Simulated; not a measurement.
# Cr4O6, a composed functional: a self-consistent calculation at fixed positions

Program: an electronic-structure code (development build), plane waves with its own PAW datasets. The cell is strained, with displaced atoms. It was generated, and needn't be a real material.

## Input

Lengths are in Å, energies in eV and positions fractional. Keys for the starting density, mixing and convergence are left out.

```yaml
crystal:
  lattice:
    - [5.36328786, -0.02187156, -0.01661144]
    - [3.05833547, 4.44169858, -0.11102353]
    - [3.05704993, 1.51653748, 4.23703997]
  atoms:
    - { symbol: Cr, position: [0.09789144, 0.09656374, 0.10944992] }
    - { symbol: Cr, position: [0.39755379, 0.40434042, 0.39796943] }
    - { symbol: Cr, position: [0.8999722, 0.89453378, 0.89754342] }
    - { symbol: Cr, position: [0.59437046, 0.59681217, 0.60141645] }
    - { symbol: O, position: [0.70844231, 0.79621341, 0.25056699] }
    - { symbol: O, position: [0.25539958, 0.6986536, 0.79502975] }
    - { symbol: O, position: [0.80709417, 0.24063896, 0.70401766] }
    - { symbol: O, position: [0.29684472, 0.20923269, 0.74542742] }
    - { symbol: O, position: [0.75293565, 0.30613806, 0.19409089] }
    - { symbol: O, position: [0.20046767, 0.74075649, 0.30393998] }
kpoints:
  mp_grid: { grid: [5, 4, 4], shift: [0.0, 0.0, 0.5] }
magnetization:
  spin_polarized: false
scf:
  occupations: { method: fermi_dirac, width: 0.055 }
  lower_state_search: "off"
hamiltonian:
  pseudopotentials: { kind: paw }
  xc:
    exchange: { pbe: { weight: 1.0, kappa: 1.267, mu: 0.2038 } }
    correlation: lda
basis:
  ecutwfc: 420
```

## Result

- Free energy: -17035.7009 eV per cell, -1703.5701 eV per atom (its zero depends on the PAW datasets)
- Energy extrapolated to zero smearing: -17035.6639 eV per cell
- Valence electrons: 92
- k-points at the start of the run: 40
- Spin: not polarised

Electrons near each atom are the smooth valence density's integral over a sphere (radii in Å: Cr 1.40, O 0.95). The spheres may overlap, only waves up to 11 Å⁻¹ are summed, and the values aren't ionic charges.

| Atom | Electrons |
|---|---|
| Cr 1 | 17.67 |
| Cr 2 | 18.25 |
| Cr 3 | 18.00 |
| Cr 4 | 18.02 |
| O 5 | 6.25 |
| O 6 | 6.57 |
| O 7 | 6.30 |
| O 8 | 6.20 |
| O 9 | 6.46 |
| O 10 | 6.42 |

Long-wave Fourier components of the smooth valence density, as its integral over the cell times exp(-iG·r), in electrons:

| h k l | d, Å | Re | Im |
|---|---|---|---|
| 1 1 1 | 4.520 | -1.08 | 0.06 |
| 0 0 1 | 4.280 | -0.50 | -0.22 |
| 0 1 0 | 4.225 | -1.03 | 0.55 |
| 1 0 0 | 4.117 | 0.44 | -0.36 |
| 1 1 0 | 3.743 | 22.7 | 0.64 |
| 1 0 1 | 3.736 | 21.7 | 0.61 |
| 0 1 1 | 3.639 | 21.5 | 0.10 |
| 1 1 2 | 2.715 | -36.4 | -0.38 |
| 1 2 1 | 2.689 | -35.4 | 0.21 |
| 2 1 1 | 2.669 | -35.3 | -0.80 |
| 0 1 -1 | 2.620 | 25.3 | 0.02 |
| 1 0 -1 | 2.536 | 24.8 | 1.57 |
| 1 -1 0 | 2.510 | 25.3 | 0.84 |
| 2 1 2 | 2.324 | 0.13 | 0.89 |

This state isn't known to be the ground state.
